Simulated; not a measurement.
# F2, PBE: a self-consistent calculation at fixed positions

Program: an electronic-structure code (development build), plane waves with its own PAW datasets. The system is an isolated atom, molecule or cluster in a periodic box.

## Input

Lengths are in Å, energies in eV and positions fractional. Keys for the starting density, mixing and convergence are left out.

```yaml
crystal:
  lattice:
    - [10.408124, 0.0, 0.0]
    - [0.0, 5.677868, 0.0]
    - [0.0, 0.0, 8.458997]
  atoms:
    - { symbol: F, position: [0.183265, 0.242683, 0.765354] }
    - { symbol: F, position: [0.035003, 0.254718, 0.809235] }
kpoints:
  mp_grid: { grid: [1, 1, 1], shift: [0.0, 0.0, 0.0] }
magnetization:
  spin_polarized: false
scf:
  occupations: { method: fermi_dirac }
  lower_state_search: "off"
hamiltonian:
  pseudopotentials: { kind: paw }
  xc: pbe
basis:
  ecutwfc: 420
```

## Result

- Free energy: -1610.8014 eV per cell, -805.4007 eV per atom (its zero depends on the PAW datasets)
- Energy extrapolated to zero smearing: -1610.8011 eV per cell
- Valence electrons: 14
- k-points at the start of the run: 1
- Spin: not polarised

Electrons near each atom are the smooth valence density's integral over a sphere (radii in Å: F 0.96). The spheres may overlap, only waves up to 11 Å⁻¹ are summed, and the values aren't ionic charges.

| Atom | Electrons |
|---|---|
| F 1 | 6.39 |
| F 2 | 6.39 |

Long-wave Fourier components of the smooth valence density, as its integral over the cell times exp(-iG·r), in electrons:

| h k l | d, Å | Re | Im |
|---|---|---|---|
| 1 0 0 | 10.408 | 9.46 | -7.74 |
| 0 0 1 | 8.459 | 3.09 | 13.0 |
| 1 0 1 | 6.564 | 9.89 | 7.53 |
| 1 0 -1 | 6.564 | -4.73 | -9.76 |
| 0 1 0 | 5.678 | 0.10 | -12.8 |
| 2 0 0 | 5.204 | 1.51 | -7.46 |
| 1 1 0 | 4.984 | -7.15 | -8.88 |
| 1 -1 0 | 4.984 | 7.03 | 8.45 |
| 0 1 1 | 4.714 | 11.8 | -2.72 |
| 0 1 -1 | 4.714 | -11.9 | -2.95 |
| 2 0 1 | 4.432 | 8.59 | -0.30 |
| 2 0 -1 | 4.432 | -5.37 | -2.49 |
| 1 1 1 | 4.294 | 7.07 | -9.13 |
| 1 1 -1 | 4.294 | -9.22 | 4.38 |

This state isn't known to be the ground state.
